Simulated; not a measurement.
# B3N6LiSr4, r2SCAN: a self-consistent calculation at fixed positions

Program: an electronic-structure code (development build), plane waves with its own PAW datasets. The cell is strained, with displaced atoms. It was generated, and needn't be a real material.

## Input

Lengths are in Å, energies in eV and positions fractional. Keys for the starting density, mixing and convergence are left out.

```yaml
crystal:
  lattice:
    - [-3.681222, 3.823849, 3.741038]
    - [3.751966, -3.854821, 3.842754]
    - [3.597692, 3.771291, -3.77201]
  atoms:
    - { symbol: B, position: [0.004272, 0.501633, 0.504218] }
    - { symbol: B, position: [0.499508, 0.002996, 0.499453] }
    - { symbol: B, position: [0.494764, 0.49836, 0.996634] }
    - { symbol: "N", position: [0.003075, 0.318905, 0.318174] }
    - { symbol: "N", position: [0.317147, 0.001051, 0.315612] }
    - { symbol: "N", position: [0.000159, 0.682532, 0.685156] }
    - { symbol: "N", position: [0.682344, 0.998843, 0.681791] }
    - { symbol: "N", position: [0.324777, 0.317907, 0.002103] }
    - { symbol: "N", position: [0.680344, 0.680538, 0.994748] }
    - { symbol: Li, position: [0.999666, 0.000905, 0.002681] }
    - { symbol: Sr, position: [0.501193, 0.502996, 0.500042] }
    - { symbol: Sr, position: [0.501303, 0.003335, 0.001202] }
    - { symbol: Sr, position: [0.994685, 0.996731, 0.497724] }
    - { symbol: Sr, position: [0.005382, 0.501134, 0.006134] }
kpoints:
  mp_grid: { grid: [4, 4, 4], shift: [0.5, 0.0, 0.0] }
magnetization:
  spin_polarized: false
scf:
  occupations: { method: fermi_dirac }
  lower_state_search: "off"
hamiltonian:
  pseudopotentials: { kind: paw }
  xc: r2scan
basis:
  ecutwfc: 500
```

## Result

- Free energy: -17221.7523 eV per cell, -1230.1252 eV per atom (its zero depends on the PAW datasets)
- Energy extrapolated to zero smearing: -17221.7523 eV per cell
- Valence electrons: 82
- k-points at the start of the run: 32
- Spin: not polarised

Electrons near each atom are the smooth valence density's integral over a sphere (radii in Å: B 1.15, N 1.02, Li 1.40, Sr 1.40). The spheres may overlap, only waves up to 11 Å⁻¹ are summed, and the values aren't ionic charges.

| Atom | Electrons |
|---|---|
| B 1 | 4.39 |
| B 2 | 4.06 |
| B 3 | 4.18 |
| N 4 | 5.09 |
| N 5 | 5.05 |
| N 6 | 5.09 |
| N 7 | 5.03 |
| N 8 | 5.09 |
| N 9 | 5.03 |
| Li 10 | 2.71 |
| Sr 11 | 8.08 |
| Sr 12 | 8.07 |
| Sr 13 | 8.07 |
| Sr 14 | 8.06 |

Long-wave Fourier components of the smooth valence density, as the integral over the cell of the density times exp(-iG·r), in electrons:

| h k l | d, Å | Re | Im |
|---|---|---|---|
| 0 1 -1 | 5.387 | 2.16 | -0.27 |
| 1 0 0 | 5.345 | 1.65 | -0.05 |
| 1 -1 0 | 5.340 | 2.02 | 0.16 |
| 0 1 0 | 5.327 | 1.80 | 0.14 |
| 1 0 -1 | 5.228 | 1.97 | -0.09 |
| 0 0 1 | 5.223 | 1.98 | -0.28 |
| 1 -1 1 | 3.797 | -5.35 | -0.13 |
| 1 1 -1 | 3.791 | -5.20 | 0.10 |
| 1 -1 -1 | 3.674 | -5.22 | -0.48 |
| 1 -2 1 | 3.124 | -10.4 | -0.20 |
| 0 2 -1 | 3.120 | -10.5 | 0.09 |
| 2 -1 0 | 3.087 | -10.7 | 0.70 |
| 1 1 0 | 3.080 | -10.3 | 0.68 |
| 1 -2 0 | 3.077 | -10.1 | -0.40 |

This state isn't known to be the ground state.
